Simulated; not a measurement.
# La2F2O2, a composed functional: a self-consistent calculation at fixed positions

Program: an electronic-structure code (development build), plane waves with its own PAW datasets. The cell is disordered. It was generated, and needn't be a real material.

## Input

Lengths are in Å, energies in eV and positions fractional. Keys for the starting density, mixing and convergence are left out.

```yaml
crystal:
  lattice:
    - [5.089907, -0.385191, -0.439525]
    - [0.471469, 4.356356, 0.558613]
    - [-0.300915, -0.092733, 4.666817]
  atoms:
    - { symbol: La, position: [0.336815, 0.87043, 0.017802] }
    - { symbol: La, position: [0.992742, 0.418803, 0.486755] }
    - { symbol: F, position: [0.503138, 0.675059, 0.558734] }
    - { symbol: F, position: [0.819527, 0.971798, 0.937575] }
    - { symbol: O, position: [0.619768, 0.310266, 0.8117] }
    - { symbol: O, position: [0.502719, 0.07753, 0.525694] }
kpoints:
  mp_grid: { grid: [4, 4, 4], shift: [0.0, 0.5, 0.5] }
magnetization:
  spin_polarized: false
scf:
  occupations: { method: fermi_dirac }
  lower_state_search: "off"
hamiltonian:
  pseudopotentials: { kind: paw }
  xc:
    exchange: { pbe: { weight: 1.0, kappa: 0.578, mu: 0.2598 } }
    correlation: { pbe: { weight: 1.0, beta: 0.0673 } }
basis:
  ecutwfc: 420
```

## Result

- Free energy: -15314.5343 eV per cell, -2552.4224 eV per atom (its zero depends on the PAW datasets)
- Energy extrapolated to zero smearing: -15314.4586 eV per cell
- Valence electrons: 48
- k-points at the start of the run: 32
- Spin: not polarised

Electrons near each atom are the smooth valence density's integral over a sphere (radii in Å: La 1.40, F 0.96, O 0.95). The spheres may overlap, only waves up to 11 Å⁻¹ are summed, and the values aren't ionic charges.

| Atom | Electrons |
|---|---|
| La 1 | 8.17 |
| La 2 | 8.13 |
| F 3 | 6.68 |
| F 4 | 6.66 |
| O 5 | 5.45 |
| O 6 | 5.47 |

Long-wave Fourier components of the smooth valence density, as its integral over the cell times exp(-iG·r), in electrons:

| h k l | d, Å | Re | Im |
|---|---|---|---|
| 1 0 0 | 5.064 | -9.60 | 3.82 |
| 0 0 1 | 4.601 | -3.17 | 9.20 |
| 0 1 0 | 4.392 | 4.86 | 0.81 |
| 1 0 -1 | 3.694 | 9.04 | 6.65 |
| 1 1 0 | 3.379 | 1.24 | -2.38 |
| 0 1 1 | 3.356 | 12.4 | 2.60 |
| 1 -1 0 | 3.260 | -8.33 | 4.22 |
| 1 0 1 | 3.175 | -1.28 | -3.19 |
| 0 1 -1 | 3.024 | 6.88 | 1.56 |
| 1 -1 -1 | 2.910 | 2.69 | -3.15 |
| 1 1 -1 | 2.751 | 10.5 | 1.90 |
| 1 1 1 | 2.697 | 5.13 | 10.4 |
| 2 0 0 | 2.532 | 7.38 | 2.53 |
| 1 -1 1 | 2.465 | 3.53 | -1.16 |

This state isn't known to be the ground state.
